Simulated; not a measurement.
# Na2S, r2SCAN: a self-consistent calculation at fixed positions

Program: an electronic-structure code (development build), plane waves with its own PAW datasets. The cell is strained, with displaced atoms. It was generated, and needn't be a real material.

## Input

Lengths are in Å, energies in eV and positions fractional. Keys for the starting density, mixing and convergence are left out.

```yaml
crystal:
  lattice:
    - [0.102112, 3.404742, 3.484192]
    - [3.177874, 0.208052, 3.378252]
    - [3.420473, 3.541401, -0.034547]
  atoms:
    - { symbol: Na, position: [0.239841, 0.279407, 0.274595] }
    - { symbol: Na, position: [0.751936, 0.767724, 0.711939] }
    - { symbol: S, position: [0.907041, 0.010886, 0.027985] }
kpoints:
  mp_grid: { grid: [5, 5, 5], shift: [0.5, 0.0, 0.0] }
magnetization:
  spin_polarized: false
scf:
  occupations: { method: fermi_dirac }
  lower_state_search: "off"
hamiltonian:
  pseudopotentials: { kind: paw }
  xc: r2scan
basis:
  ecutwfc: 500
```

## Result

- Free energy: -3886.5285 eV per cell, -1295.5095 eV per atom (its zero depends on the PAW datasets)
- Energy extrapolated to zero smearing: -3886.5285 eV per cell
- Valence electrons: 24
- k-points at the start of the run: 63
- Spin: not polarised

Electrons near each atom are the smooth valence density's integral over a sphere (radii in Å: Na 1.40, S 1.32). The spheres may overlap, only waves up to 11 Å⁻¹ are summed, and the values aren't ionic charges.

| Atom | Electrons |
|---|---|
| Na 1 | 8.33 |
| Na 2 | 8.26 |
| S 3 | 5.32 |

Long-wave Fourier components of the smooth valence density, as its integral over the cell times exp(-iG·r), in electrons:

| h k l | d, Å | Re | Im |
|---|---|---|---|
| 0 0 1 | 4.034 | 1.18 | -0.86 |
| 1 1 1 | 3.975 | 6.64 | 1.14 |
| 1 0 0 | 3.807 | 3.74 | 2.16 |
| 0 1 0 | 3.651 | 3.11 | -0.16 |
| 1 1 0 | 3.445 | -11.0 | 3.37 |
| 1 0 1 | 3.354 | -10.7 | 0.34 |
| 0 1 1 | 3.233 | -10.3 | 0.67 |
| 1 1 2 | 2.460 | 12.8 | -0.17 |
| 2 1 1 | 2.433 | 12.9 | 0.61 |
| 1 0 -1 | 2.411 | 12.8 | 0.86 |
| 0 1 -1 | 2.375 | 13.0 | -2.07 |
| 1 2 1 | 2.308 | 12.4 | -2.24 |
| 1 -1 0 | 2.215 | 12.2 | 2.66 |
| 1 1 -1 | 2.094 | 2.80 | 0.23 |

This state isn't known to be the ground state.
